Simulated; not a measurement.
# Au2Cs2Cl6Br14Rb4, a composed functional: a self-consistent calculation at fixed positions

Program: an electronic-structure code (development build), plane waves with its own PAW datasets. The cell is a stack of two films. It was generated, and needn't be a real material.

## Input

Lengths are in Å, energies in eV and positions fractional. Keys for the starting density, mixing and convergence are left out.

```yaml
crystal:
  lattice:
    - [7.324044, -0.080072, -0.048504]
    - [3.59207, 6.445309, 0.028343]
    - [-0.123367, 0.153127, 18.800725]
  atoms:
    - { symbol: Au, position: [0.915328, 0.486194, 0.294359] }
    - { symbol: Au, position: [0.580821, 0.141026, 0.125905] }
    - { symbol: Cs, position: [0.234963, 0.811444, 0.204726] }
    - { symbol: Cs, position: [0.908208, 0.47749, 0.041737] }
    - { symbol: Cl, position: [0.420823, 0.443214, 0.059229] }
    - { symbol: Cl, position: [0.707602, 0.869528, 0.189656] }
    - { symbol: Cl, position: [0.385043, 0.987284, 0.037129] }
    - { symbol: Cl, position: [0.917146, 0.986296, 0.038413] }
    - { symbol: Cl, position: [0.750691, 0.314232, 0.213445] }
    - { symbol: Cl, position: [0.213681, 0.333262, 0.214468] }
    - { symbol: Br, position: [0.56709, 0.573439, 0.57849] }
    - { symbol: Br, position: [0.902321, 0.881796, 0.897447] }
    - { symbol: Br, position: [0.892074, 0.392904, 0.422276] }
    - { symbol: Br, position: [0.21081, 0.738661, 0.745651] }
    - { symbol: Br, position: [0.9043, 0.883158, 0.417407] }
    - { symbol: Br, position: [0.226436, 0.241679, 0.745656] }
    - { symbol: Br, position: [0.572966, 0.034058, 0.572877] }
    - { symbol: Br, position: [0.881408, 0.406629, 0.896525] }
    - { symbol: Br, position: [0.427889, 0.876466, 0.420567] }
    - { symbol: Br, position: [0.750319, 0.226889, 0.742992] }
    - { symbol: Br, position: [0.0536, 0.558442, 0.57912] }
    - { symbol: Br, position: [0.396306, 0.904143, 0.897831] }
    - { symbol: Br, position: [0.737668, 0.725865, 0.496591] }
    - { symbol: Br, position: [0.048315, 0.06059, 0.825833] }
    - { symbol: Rb, position: [0.402641, 0.379298, 0.421891] }
    - { symbol: Rb, position: [0.74861, 0.718864, 0.742029] }
    - { symbol: Rb, position: [0.059824, 0.060165, 0.577237] }
    - { symbol: Rb, position: [0.399918, 0.377129, 0.912551] }
kpoints:
  mp_grid: { grid: [3, 3, 1], shift: [0.5, 0.0, 0.0] }
magnetization:
  spin_polarized: false
scf:
  occupations: { method: fermi_dirac }
  lower_state_search: "off"
hamiltonian:
  pseudopotentials: { kind: paw }
  xc: { exchange: rpw86, correlation: lda }
basis:
  ecutwfc: 420
```

## Result

- Free energy: -98306.1264 eV per cell, -3510.9331 eV per atom (its zero depends on the PAW datasets)
- Energy extrapolated to zero smearing: -98305.9514 eV per cell
- Valence electrons: 232
- k-points at the start of the run: 5
- Spin: not polarised

Electrons near each atom are the smooth valence density's integral over a sphere (radii in Å: Au 1.40, Cs 1.40, Cl 1.28, Br 1.40, Rb 1.40). The spheres may overlap, only waves up to 11 Å⁻¹ are summed, and the values aren't ionic charges.

| Atom | Electrons |
|---|---|
| Au 1 | 17.69 |
| Au 2 | 17.92 |
| Cs 3 | 6.66 |
| Cs 4 | 6.72 |
| Cl 5 | 6.33 |
| Cl 6 | 6.43 |
| Cl 7 | 6.14 |
| Cl 8 | 6.18 |
| Cl 9 | 6.18 |
| Cl 10 | 6.21 |
| Br 11 | 6.05 |
| Br 12 | 6.05 |
| Br 13 | 6.12 |
| Br 14 | 6.04 |
| Br 15 | 6.05 |
| Br 16 | 6.01 |
| Br 17 | 6.08 |
| Br 18 | 6.14 |
| Br 19 | 6.08 |
| Br 20 | 6.07 |
| Br 21 | 6.05 |
| Br 22 | 6.02 |
| Br 23 | 6.19 |
| Br 24 | 6.08 |
| Rb 25 | 7.43 |
| Rb 26 | 7.44 |
| Rb 27 | 7.43 |
| Rb 28 | 7.46 |

Long-wave Fourier components of the smooth valence density, as its integral over the cell times exp(-iG·r), in electrons:

| h k l | d, Å | Re | Im |
|---|---|---|---|
| 0 0 1 | 18.798 | 11.8 | -15.8 |
| 0 0 2 | 9.399 | -0.73 | -8.06 |
| 0 1 0 | 6.484 | -2.09 | -13.0 |
| 1 0 0 | 6.436 | 6.86 | 21.4 |
| 1 1 0 | 6.318 | -19.8 | 2.74 |
| 0 0 3 | 6.266 | -20.6 | -4.44 |
| 0 1 1 | 6.160 | 3.08 | -4.06 |
| 1 0 -1 | 6.125 | -24.4 | -8.33 |
| 0 1 -1 | 6.099 | 26.2 | -30.1 |
| 1 0 1 | 6.053 | 1.13 | 0.34 |
| 1 1 -1 | 5.995 | 0.92 | -0.53 |
| 1 1 1 | 5.983 | 15.5 | 31.1 |
| 0 1 2 | 5.377 | 2.51 | -12.8 |
| 1 0 -2 | 5.359 | -23.1 | -24.1 |

This state isn't known to be the ground state.
